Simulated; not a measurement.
# Zr5In2, LDA: a self-consistent calculation at fixed positions

Program: an electronic-structure code (development build), plane waves with its own PAW datasets. The cell is a crystal's, with a point defect. It was generated, and needn't be a real material.

## Input

Lengths are in Å, energies in eV and positions fractional. Keys for the starting density, mixing and convergence are left out.

```yaml
crystal:
  lattice:
    - [8.79659, -0.011338, -0.001799]
    - [-0.005669, 4.386014, -0.005732]
    - [-0.0009, -0.005732, 4.381345]
  atoms:
    - { symbol: Zr, position: [0.009732, 0.548957, 0.459028] }
    - { symbol: Zr, position: [0.487051, 0.483899, 0.51638] }
    - { symbol: Zr, position: [0.231208, 0.986553, 0.449329] }
    - { symbol: Zr, position: [0.236628, 0.543491, 0.994727] }
    - { symbol: Zr, position: [0.761293, 0.479436, 0.960548] }
    - { symbol: In, position: [0.993503, 0.027596, 0.036381] }
    - { symbol: In, position: [0.490623, 0.021586, 0.053687] }
kpoints:
  mp_grid: { grid: [2, 4, 4], shift: [0.0, 0.0, 0.0] }
magnetization:
  spin_polarized: false
scf:
  occupations: { method: fermi_dirac }
  lower_state_search: "off"
hamiltonian:
  pseudopotentials: { kind: paw }
  xc: lda
basis:
  ecutwfc: 420
```

## Result

- Free energy: -31300.4654 eV per cell, -4471.4951 eV per atom (its zero depends on the PAW datasets)
- Energy extrapolated to zero smearing: -31300.3359 eV per cell
- Valence electrons: 86
- k-points at the start of the run: 20
- Spin: not polarised

Electrons near each atom are the smooth valence density's integral over a sphere (radii in Å: Zr 1.40, In 1.40). The spheres may overlap, only waves up to 11 Å⁻¹ are summed, and the values aren't ionic charges.

| Atom | Electrons |
|---|---|
| Zr 1 | 10.25 |
| Zr 2 | 10.02 |
| Zr 3 | 10.34 |
| Zr 4 | 10.25 |
| Zr 5 | 9.93 |
| In 6 | 11.83 |
| In 7 | 11.70 |

Long-wave Fourier components of the smooth valence density, as its integral over the cell times exp(-iG·r), in electrons:

| h k l | d, Å | Re | Im |
|---|---|---|---|
| 1 0 0 | 8.797 | 3.02 | -12.6 |
| 2 0 0 | 4.398 | 11.5 | 0.10 |
| 0 1 0 | 4.386 | -4.70 | 0.58 |
| 0 0 1 | 4.381 | 10.9 | -7.19 |
| 1 -1 0 | 3.929 | -3.91 | -9.77 |
| 1 0 -1 | 3.922 | 5.01 | 9.92 |
| 1 0 1 | 3.921 | -3.43 | 6.01 |
| 1 1 0 | 3.921 | 3.80 | -3.82 |
| 2 -1 0 | 3.110 | 8.22 | 2.53 |
| 2 0 -1 | 3.105 | -2.59 | 7.46 |
| 0 1 -1 | 3.104 | 8.64 | 3.93 |
| 2 0 1 | 3.103 | -3.56 | -2.63 |
| 2 1 0 | 3.102 | 10.5 | -2.59 |
| 0 1 1 | 3.096 | 9.00 | -10.1 |

This state isn't known to be the ground state.
